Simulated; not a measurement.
# Ga2SrH2, PBEsol with spin-orbit coupling: a self-consistent calculation at fixed positions

Program: an electronic-structure code (development build), plane waves with its own PAW datasets. The cell is a crystal's, with a point defect. It was generated, and needn't be a real material.

## Input

Lengths are in Å, energies in eV and positions fractional. Keys for the starting density, mixing and convergence are left out.

```yaml
crystal:
  lattice:
    - [2.335612, 3.913145, -0.022416]
    - [-2.12326, 3.790543, 0.01051]
    - [-0.035218, -0.007352, 4.915167]
  atoms:
    - { symbol: Ga, position: [0.295046, 0.345376, 0.44032] }
    - { symbol: Sr, position: [0.709763, 0.656703, 0.528223] }
    - { symbol: H, position: [0.316673, 0.316095, 0.144265] }
    - { symbol: H, position: [0.701497, 0.624258, 0.90384] }
    - { symbol: Ga, position: [0.939859, 0.992586, 0.017812] }
kpoints:
  mp_grid: { grid: [5, 5, 4], shift: [0.5, 0.0, 0.0] }
magnetization:
  noncollinear: true
  spin_orbit: true
scf:
  occupations: { method: cold, width: 0.2454 }
hamiltonian:
  pseudopotentials: { kind: paw_fr }
  xc: pbesol
basis:
  ecutwfc: 420
```

## Result

- Free energy: -11006.7483 eV per cell, -2201.3497 eV per atom (its zero depends on the PAW datasets)
- Energy extrapolated to zero smearing: -11006.7466 eV per cell
- Valence electrons: 38
- k-points at the start of the run: 51
- Spin: spinor wavefunctions, with every site's spin moment under 0.01 μB

Electrons near each atom are the smooth valence density's integral over a sphere (radii in Å: Ga 1.40, Sr 1.40, H 0.66). The spheres may overlap, only waves up to 11 Å⁻¹ are summed, and the values aren't ionic charges.

| Atom | Electrons |
|---|---|
| Ga 1 | 12.46 |
| Sr 2 | 8.42 |
| H 3 | 0.69 |
| H 4 | 0.64 |
| Ga 5 | 11.62 |

Long-wave Fourier components of the smooth valence density, as its integral over the cell times exp(-iG·r), in electrons:

| h k l | d, Å | Re | Im |
|---|---|---|---|
| 0 0 1 | 4.915 | -5.14 | -4.10 |
| 1 0 0 | 3.950 | 4.59 | -0.20 |
| 1 1 0 | 3.848 | -2.13 | 7.51 |
| 0 1 0 | 3.766 | 0.22 | -3.18 |
| 1 0 -1 | 3.100 | 16.2 | 7.48 |
| 1 0 1 | 3.058 | 7.05 | 7.13 |
| 1 1 -1 | 3.033 | 11.8 | -0.47 |
| 1 1 1 | 3.026 | 20.4 | 1.15 |
| 0 1 1 | 3.005 | 11.5 | 3.97 |
| 0 1 -1 | 2.973 | 19.6 | 3.37 |
| 0 0 2 | 2.457 | 17.1 | 2.45 |
| 2 1 0 | 2.277 | 16.1 | 7.18 |
| 1 -1 0 | 2.227 | 18.1 | 3.56 |
| 1 2 0 | 2.172 | 17.7 | 3.94 |

This state isn't known to be the ground state.
